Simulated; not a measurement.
# SeTm, r2SCAN +U: a self-consistent calculation at fixed positions

Program: an electronic-structure code (development build), plane waves with its own PAW datasets. The cell is a known structure type with other elements put in, at an estimated volume. It was generated, and needn't be a real material.

## Input

Lengths are in Å, energies in eV and positions fractional. Keys for the starting density, mixing and convergence are left out.

```yaml
crystal:
  lattice:
    - [0.0, 3.067146, 3.067146]
    - [3.067146, 0.0, 3.067146]
    - [3.067146, 3.067146, 0.0]
  atoms:
    - { symbol: Se, position: [0.5, 0.5, 0.5] }
    - { symbol: Tm, position: [0.0, 0.0, 0.0] }
kpoints:
  mp_grid: { grid: [5, 5, 5], shift: [0.0, 0.0, 0.0] }
magnetization:
  spin_polarized: false
scf:
  occupations: { method: fermi_dirac }
hamiltonian:
  pseudopotentials: { kind: paw }
  xc: r2scan
  hubbard:
    projectors: all-electron-ortho-atomic
    sites: [{ species: Tm, l: f, u_eff: 4.37 }]
basis:
  ecutwfc: 500
```

## Result

- Free energy: -18403.1468 eV per cell, -9201.5734 eV per atom (its zero depends on the PAW datasets)
- Energy extrapolated to zero smearing: -18403.0771 eV per cell
- Valence electrons: 39
- k-points at the start of the run: 63 (the crystal's symmetry wasn't imposed)
- Spin: not polarised

Electrons near each atom are the smooth valence density's integral over a sphere (radii in Å: Se 1.40, Tm 1.40). The spheres may overlap, only waves up to 11 Å⁻¹ are summed, and the values aren't ionic charges.

| Atom | Electrons |
|---|---|
| Se 1 | 15.04 |
| Tm 2 | 20.74 |

Eigenvalues of the Hubbard occupation matrices (for one spin):

- Tm 2 4f: 0.45 1.00 1.00 1.00 1.00 1.00 1.00

Long-wave Fourier components of the smooth valence density, as its integral over the cell times exp(-iG·r), in electrons:

| h k l | d, Å | Re | Im |
|---|---|---|---|
| 1 1 1 | 3.542 | 5.13 | 0.00 |
| 0 0 1 | 3.542 | 5.13 | 0.00 |
| 0 1 0 | 3.542 | 5.13 | 0.00 |
| 1 0 0 | 3.542 | 5.13 | 0.00 |
| 0 1 1 | 3.067 | 27.2 | 0.00 |
| 1 0 1 | 3.067 | 27.2 | 0.00 |
| 1 1 0 | 3.067 | 27.2 | 0.00 |
| 1 2 1 | 2.169 | 21.0 | 0.00 |
| 2 1 1 | 2.169 | 21.0 | 0.00 |
| 0 1 -1 | 2.169 | 21.1 | 0.00 |
| 1 0 -1 | 2.169 | 21.1 | 0.00 |
| 1 1 2 | 2.169 | 21.1 | 0.00 |
| 1 -1 0 | 2.169 | 21.0 | 0.00 |
| 0 2 1 | 1.850 | 3.77 | 0.00 |

This state isn't known to be the ground state.
